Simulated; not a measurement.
# S6Cs3, LDA with spin-orbit coupling: a self-consistent calculation at fixed positions

Program: an electronic-structure code (development build), plane waves with its own PAW datasets. The cell is a crystal's, with a point defect. It was generated, and needn't be a real material.

## Input

Lengths are in Å, energies in eV and positions fractional. Keys for the starting density, mixing and convergence are left out.

```yaml
crystal:
  lattice:
    - [4.010337, 5.753674, -0.088291]
    - [3.627239, -5.48359, 0.110709]
    - [-0.023578, 0.147554, -8.224363]
  atoms:
    - { symbol: S, position: [0.79705, 0.236483, 0.003102] }
    - { symbol: S, position: [0.209676, 0.786608, 0.501019] }
    - { symbol: Cs, position: [0.888717, 0.111384, 0.529938] }
    - { symbol: S, position: [0.052638, 0.404276, 0.16247] }
    - { symbol: S, position: [0.9522, 0.62422, 0.660117] }
    - { symbol: S, position: [0.595803, 0.938537, 0.146615] }
    - { symbol: S, position: [0.399464, 0.058355, 0.65921] }
    - { symbol: Cs, position: [0.570215, 0.435866, 0.315522] }
    - { symbol: Cs, position: [0.42873, 0.581143, 0.820052] }
kpoints:
  mp_grid: { grid: [3, 3, 3], shift: [0.0, 0.0, 0.0] }
magnetization:
  noncollinear: true
  spin_orbit: true
scf:
  occupations: { method: fermi_dirac }
hamiltonian:
  pseudopotentials: { kind: paw_fr }
  xc: lda
total_charge: -1
basis:
  ecutwfc: 420
```

## Result

- Free energy: -21746.0312 eV per cell, -2416.2257 eV per atom (its zero depends on the PAW datasets)
- Energy extrapolated to zero smearing: -21746.0282 eV per cell
- Valence electrons: 64
- k-points at the start of the run: 14
- Spin: spinor wavefunctions, with every site's spin moment under 0.01 μB

Electrons near each atom are the smooth valence density's integral over a sphere (radii in Å: S 1.32, Cs 1.40). The spheres may overlap, only waves up to 11 Å⁻¹ are summed, and the values aren't ionic charges.

| Atom | Electrons |
|---|---|
| S 1 | 5.22 |
| S 2 | 5.29 |
| Cs 3 | 6.69 |
| S 4 | 5.23 |
| S 5 | 5.26 |
| S 6 | 5.17 |
| S 7 | 5.24 |
| Cs 8 | 6.68 |
| Cs 9 | 6.68 |

Long-wave Fourier components of the smooth valence density, as its integral over the cell times exp(-iG·r), in electrons:

| h k l | d, Å | Re | Im |
|---|---|---|---|
| 0 0 1 | 8.220 | -6.82 | 1.41 |
| 1 0 0 | 6.519 | -2.91 | 4.03 |
| 0 1 0 | 6.110 | -3.46 | -2.92 |
| 1 -1 0 | 5.606 | -10.2 | 5.71 |
| 1 0 1 | 5.144 | 1.25 | 5.00 |
| 1 0 -1 | 5.072 | -10.6 | 3.41 |
| 0 1 -1 | 4.965 | 1.25 | -5.67 |
| 0 1 1 | 4.844 | -10.8 | -2.09 |
| 1 -1 1 | 4.711 | 1.76 | 10.0 |
| 1 -1 -1 | 4.556 | -4.93 | 9.48 |
| 0 0 2 | 4.110 | -0.41 | -9.22 |
| 1 1 0 | 3.812 | 6.19 | -0.56 |
| 1 0 2 | 3.499 | 9.15 | -4.30 |
| 1 1 -1 | 3.468 | -3.39 | -1.98 |

This state isn't known to be the ground state.
